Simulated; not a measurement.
# ReCu2Br6, PBE: a self-consistent calculation at fixed positions

Program: an electronic-structure code (development build), plane waves with its own PAW datasets. The cell is a known structure type with other elements put in, then strained and with its atoms displaced. It was generated, and needn't be a real material.

## Input

Lengths are in Å, energies in eV and positions fractional. Keys for the starting density, mixing and convergence are left out.

```yaml
crystal:
  lattice:
    - [6.941523, -0.073278, 0.068023]
    - [-3.534222, 5.70351, 0.178223]
    - [-3.434202, 2.133519, 5.82189]
  atoms:
    - { symbol: Re, position: [0.497511, 0.496005, 0.504729] }
    - { symbol: Cu, position: [0.765796, 0.236122, 0.290804] }
    - { symbol: Cu, position: [0.233456, 0.759028, 0.706066] }
    - { symbol: Br, position: [0.373175, 0.26992, 0.259912] }
    - { symbol: Br, position: [0.73611, 0.850274, 0.261386] }
    - { symbol: Br, position: [0.165058, 0.631174, 0.26217] }
    - { symbol: Br, position: [0.625674, 0.73393, 0.750353] }
    - { symbol: Br, position: [0.269356, 0.15354, 0.741824] }
    - { symbol: Br, position: [0.851184, 0.365457, 0.753628] }
kpoints:
  mp_grid: { grid: [3, 4, 3], shift: [0.0, 0.0, 0.0] }
magnetization:
  spin_polarized: false
scf:
  occupations: { method: fermi_dirac, width: 0.0118 }
  lower_state_search: "off"
hamiltonian:
  pseudopotentials: { kind: paw }
  xc: pbe
basis:
  ecutwfc: 420
```

## Result

- Free energy: -40817.8636 eV per cell, -4535.3182 eV per atom (its zero depends on the PAW datasets)
- Energy extrapolated to zero smearing: -40817.8610 eV per cell
- Valence electrons: 95
- k-points at the start of the run: 19
- Spin: not polarised

Electrons near each atom are the smooth valence density's integral over a sphere (radii in Å: Re 1.40, Cu 1.40, Br 1.40). The spheres may overlap, only waves up to 11 Å⁻¹ are summed, and the values aren't ionic charges.

| Atom | Electrons |
|---|---|
| Re 1 | 13.91 |
| Cu 2 | 18.03 |
| Cu 3 | 18.06 |
| Br 4 | 6.13 |
| Br 5 | 6.21 |
| Br 6 | 6.15 |
| Br 7 | 6.11 |
| Br 8 | 6.27 |
| Br 9 | 6.12 |

Long-wave Fourier components of the smooth valence density, as its integral over the cell times exp(-iG·r), in electrons:

| h k l | d, Å | Re | Im |
|---|---|---|---|
| 0 0 1 | 5.772 | -22.9 | 0.32 |
| 1 -1 -1 | 5.685 | -11.7 | -0.02 |
| 1 0 0 | 5.643 | -11.6 | -0.48 |
| 0 1 0 | 5.262 | -11.7 | -0.39 |
| 0 1 1 | 4.902 | -16.2 | -0.93 |
| 1 -1 0 | 4.871 | -16.3 | 1.03 |
| 1 0 -1 | 4.729 | -16.2 | 1.08 |
| 1 0 1 | 3.578 | 34.6 | 0.81 |
| 1 -1 -2 | 3.541 | 34.9 | -0.77 |
| 2 -1 -1 | 3.470 | 30.4 | 0.24 |
| 1 -2 -1 | 3.345 | 30.3 | -1.44 |
| 0 1 -1 | 3.321 | 33.7 | 0.52 |
| 1 1 0 | 3.281 | 30.9 | 1.05 |
| 0 1 2 | 3.055 | 5.42 | 0.45 |

This state isn't known to be the ground state.
